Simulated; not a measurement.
# H6Cs2Bi2, a composed functional: a self-consistent calculation at fixed positions

Program: an electronic-structure code (development build), plane waves with its own PAW datasets. The cell is a slab in vacuum. It was generated, and needn't be a real material.

## Input

Lengths are in Å, energies in eV and positions fractional. Keys for the starting density, mixing and convergence are left out.

```yaml
crystal:
  lattice:
    - [5.432388, 0.0, 0.0]
    - [2.554874, 7.843228, 0.0]
    - [0.0, 0.0, 17.791272]
  atoms:
    - { symbol: H, position: [0.093469, 0.638803, 0.038427] }
    - { symbol: H, position: [0.887202, 0.34919, 0.216507] }
    - { symbol: Cs, position: [0.790224, 0.769387, 0.213608] }
    - { symbol: Cs, position: [0.181102, 0.229665, 0.030624] }
    - { symbol: H, position: [0.276258, 0.831973, 0.116065] }
    - { symbol: H, position: [0.676646, 0.154817, 0.291173] }
    - { symbol: H, position: [0.698372, 0.169852, 0.14558] }
    - { symbol: H, position: [0.285654, 0.820302, 0.327142] }
    - { symbol: Bi, position: [0.225405, 0.771922, 0.04308] }
    - { symbol: Bi, position: [0.747111, 0.206957, 0.215924] }
kpoints:
  mp_grid: { grid: [4, 3, 1], shift: [0.5, 0.0, 0.0] }
magnetization:
  spin_polarized: false
scf:
  occupations: { method: gaussian, width: 0.1033 }
  lower_state_search: "off"
hamiltonian:
  pseudopotentials: { kind: paw }
  xc:
    exchange: { pbe: { weight: 1.0, kappa: 0.874, mu: 0.1471 } }
    correlation: pbe
basis:
  ecutwfc: 420
```

## Result

- Free energy: -35822.4390 eV per cell, -3582.2439 eV per atom (its zero depends on the PAW datasets)
- Energy extrapolated to zero smearing: -35822.4352 eV per cell
- Valence electrons: 54
- k-points at the start of the run: 6
- Spin: not polarised

Electrons near each atom are the smooth valence density's integral over a sphere (radii in Å: H 0.66, Cs 1.40, Bi 1.40). The spheres may overlap, only waves up to 11 Å⁻¹ are summed, and the values aren't ionic charges.

| Atom | Electrons |
|---|---|
| H 1 | 0.80 |
| H 2 | 0.71 |
| Cs 3 | 6.68 |
| Cs 4 | 6.68 |
| H 5 | 0.85 |
| H 6 | 0.75 |
| H 7 | 0.97 |
| H 8 | 0.52 |
| Bi 9 | 13.50 |
| Bi 10 | 13.77 |

Long-wave Fourier components of the smooth valence density, as its integral over the cell times exp(-iG·r), in electrons:

| h k l | d, Å | Re | Im |
|---|---|---|---|
| 0 0 1 | 17.791 | 29.3 | -32.9 |
| 0 0 2 | 8.896 | -1.90 | -20.4 |
| 0 1 0 | 7.843 | 8.16 | 1.26 |
| 0 1 1 | 7.177 | -0.52 | -0.66 |
| 0 1 -1 | 7.177 | 6.85 | 11.1 |
| 0 0 3 | 5.930 | 3.12 | 2.02 |
| 0 1 2 | 5.883 | -0.99 | 8.99 |
| 0 1 -2 | 5.883 | -3.52 | 14.2 |
| 1 0 0 | 5.165 | 5.83 | -0.14 |
| 1 1 0 | 5.100 | 15.5 | 2.57 |
| 1 0 1 | 4.960 | 17.7 | -14.6 |
| 1 0 -1 | 4.960 | -7.51 | -10.5 |
| 1 1 1 | 4.902 | 12.3 | -10.9 |
| 1 1 -1 | 4.902 | 3.78 | 9.18 |

This state isn't known to be the ground state.
